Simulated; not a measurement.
# O6ZnV2, PBE +U: a self-consistent calculation at fixed positions

Program: an electronic-structure code (development build), plane waves with its own PAW datasets. The cell is strained, with displaced atoms. It was generated, and needn't be a real material.

## Input

Lengths are in Å, energies in eV and positions fractional. Keys for the starting density, mixing and convergence are left out.

```yaml
crystal:
  lattice:
    - [-0.060829, 3.517035, -0.035053]
    - [4.683299, -1.838237, 0.063227]
    - [2.370912, 0.019128, -6.24645]
  atoms:
    - { symbol: O, position: [0.988237, 0.935695, 0.710177] }
    - { symbol: O, position: [0.058793, 0.059559, 0.284272] }
    - { symbol: O, position: [0.692805, 0.368817, 0.433293] }
    - { symbol: O, position: [0.321568, 0.61899, 0.562918] }
    - { symbol: O, position: [0.689852, 0.301579, 0.898445] }
    - { symbol: O, position: [0.40217, 0.696936, 0.104525] }
    - { symbol: Zn, position: [0.991862, 0.998853, 0.995313] }
    - { symbol: V, position: [0.837709, 0.608599, 0.656257] }
    - { symbol: V, position: [0.2137, 0.383406, 0.336492] }
kpoints:
  mp_grid: { grid: [6, 4, 3], shift: [0.5, 0.5, 0.0] }
magnetization:
  spin_polarized: true
scf:
  occupations: { method: methfessel_paxton, width: 0.1581 }
hamiltonian:
  pseudopotentials: { kind: paw }
  xc: pbe
  hubbard:
    projectors: atomic
    sites: [{ species: V, l: d, u_eff: 6.98 }]
    double_counting: amf
basis:
  ecutwfc: 420
```

## Result

- Free energy: -12552.6327 eV per cell, -1394.7370 eV per atom (its zero depends on the PAW datasets)
- Energy extrapolated to zero smearing: -12552.6327 eV per cell
- Valence electrons: 74
- k-points at the start of the run: 36
- Spin: collinear, with every site's spin moment under 0.01 μB

Electrons near each atom are the smooth valence density's integral over a sphere (radii in Å: O 0.95, Zn 1.40, V 1.40). The spheres may overlap, only waves up to 11 Å⁻¹ are summed, and the values aren't ionic charges.

| Atom | Electrons |
|---|---|
| O 1 | 5.69 |
| O 2 | 5.71 |
| O 3 | 5.75 |
| O 4 | 5.76 |
| O 5 | 5.64 |
| O 6 | 5.68 |
| Zn 7 | 11.38 |
| V 8 | 14.03 |
| V 9 | 14.16 |

Long-wave Fourier components of the smooth valence density, as the integral over the cell of the density times exp(-iG·r), in electrons:

| h k l | d, Å | Re | Im |
|---|---|---|---|
| 0 0 1 | 6.269 | -5.35 | -0.21 |
| 0 1 0 | 4.364 | -6.50 | -0.47 |
| 0 1 1 | 4.357 | 7.92 | 0.21 |
| 1 -1 0 | 3.305 | 14.7 | -0.33 |
| 1 0 0 | 3.217 | 14.7 | -0.12 |
| 0 0 2 | 3.134 | 1.96 | 0.00 |
| 0 1 -1 | 3.112 | 26.7 | -0.04 |
| 0 1 2 | 3.105 | 25.4 | 1.24 |
| 1 -1 -1 | 3.071 | -12.4 | 5.90 |
| 1 0 1 | 3.048 | -13.3 | 5.82 |
| 1 -1 1 | 2.796 | 17.7 | -1.13 |
| 1 0 -1 | 2.707 | 16.3 | -1.40 |
| 1 0 2 | 2.428 | -2.91 | 2.64 |
| 1 -1 -2 | 2.415 | -2.71 | 1.46 |

This state isn't known to be the ground state.
